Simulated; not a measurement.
# WMn2S4, PBE +U: a self-consistent calculation at fixed positions

Program: an electronic-structure code (development build), plane waves with its own PAW datasets. The cell is a known structure type with other elements put in, at an estimated volume. It was generated, and needn't be a real material.

## Input

Lengths are in Å, energies in eV and positions fractional. Keys for the starting density, mixing and convergence are left out.

```yaml
crystal:
  lattice:
    - [0.0, 5.38235858, 0.0]
    - [5.38235858, 0.0, 0.0]
    - [2.69117929, 2.69117929, -4.97709097]
  atoms:
    - { symbol: W, position: [0.0, 0.0, 0.0], spin: 1.0 }
    - { symbol: Mn, position: [0.0, 0.5, 0.0], spin: -4.5 }
    - { symbol: Mn, position: [0.5, 0.0, 0.0], spin: 4.5 }
    - { symbol: S, position: [0.357, 0.357, 0.7622] }
    - { symbol: S, position: [0.643, 0.1192, 0.2378] }
    - { symbol: S, position: [0.8808, 0.8808, 0.7622] }
    - { symbol: S, position: [0.1192, 0.643, 0.2378] }
kpoints:
  mp_grid: { grid: [4, 4, 4], shift: [0.0, 0.0, 0.0] }
magnetization:
  spin_polarized: true
scf:
  occupations: { method: fermi_dirac }
hamiltonian:
  pseudopotentials: { kind: paw }
  xc: pbe
  hubbard:
    projectors: all-electron-ortho-atomic
    sites:
      - { species: Mn, l: d, u_eff: 3.64 }
      - { species: W, l: d, u_eff: 3.35 }
      - { species: S, l: p, u_eff: 0.0 }
    v: [{ species: [Mn, S], l: [d, p], v: 1.3, r_cut: 2.691 }]
basis:
  ecutwfc: 420
```

## Result

- Free energy: -21786.2408 eV per cell, -3112.3201 eV per atom (its zero depends on the PAW datasets)
- Energy extrapolated to zero smearing: -21786.2318 eV per cell
- Valence electrons: 68
- k-points at the start of the run: 18
- Spin: collinear
- Total spin moment of the cell: about 0.0 μB

Electrons near each atom are the smooth valence density's integral over a sphere (radii in Å: W 1.40, Mn 1.40, S 1.32). The spheres may overlap, only waves up to 11 Å⁻¹ are summed, and the values aren't ionic charges. The spin moments are the program's own, from other spheres that don't overlap.

| Atom | Electrons | Spin moment, μB |
|---|---|---|
| W 1 | 13.44 | 0.00 |
| Mn 2 | 14.90 | -3.48 |
| Mn 3 | 14.90 | 3.48 |
| S 4 | 5.75 | 0.00 |
| S 5 | 5.75 | 0.00 |
| S 6 | 5.75 | 0.00 |
| S 7 | 5.75 | 0.00 |

Long-wave Fourier components of the smooth valence density, as its integral over the cell times exp(-iG·r), in electrons:

| h k l | d, Å | Re | Im |
|---|---|---|---|
| 0 0 1 | 4.977 | 37.8 | 0.00 |
| 0 1 0 | 4.735 | 11.5 | 0.00 |
| 0 1 1 | 4.735 | 11.5 | 0.00 |
| 1 0 0 | 4.735 | 11.5 | 0.00 |
| 1 0 1 | 4.735 | 11.5 | 0.00 |
| 1 1 1 | 3.806 | -14.1 | 0.00 |
| 1 -1 0 | 3.806 | -14.1 | 0.00 |
| 1 1 0 | 3.023 | -13.4 | 10.7 |
| 1 1 2 | 3.023 | -13.4 | -10.7 |
| 1 -1 1 | 3.023 | -13.4 | 10.7 |
| 1 -1 -1 | 3.023 | -13.4 | -10.7 |
| 0 1 2 | 2.825 | 6.44 | 0.00 |
| 0 1 -1 | 2.825 | 6.44 | 0.00 |
| 1 0 2 | 2.825 | 6.44 | 0.00 |

This state isn't known to be the ground state.
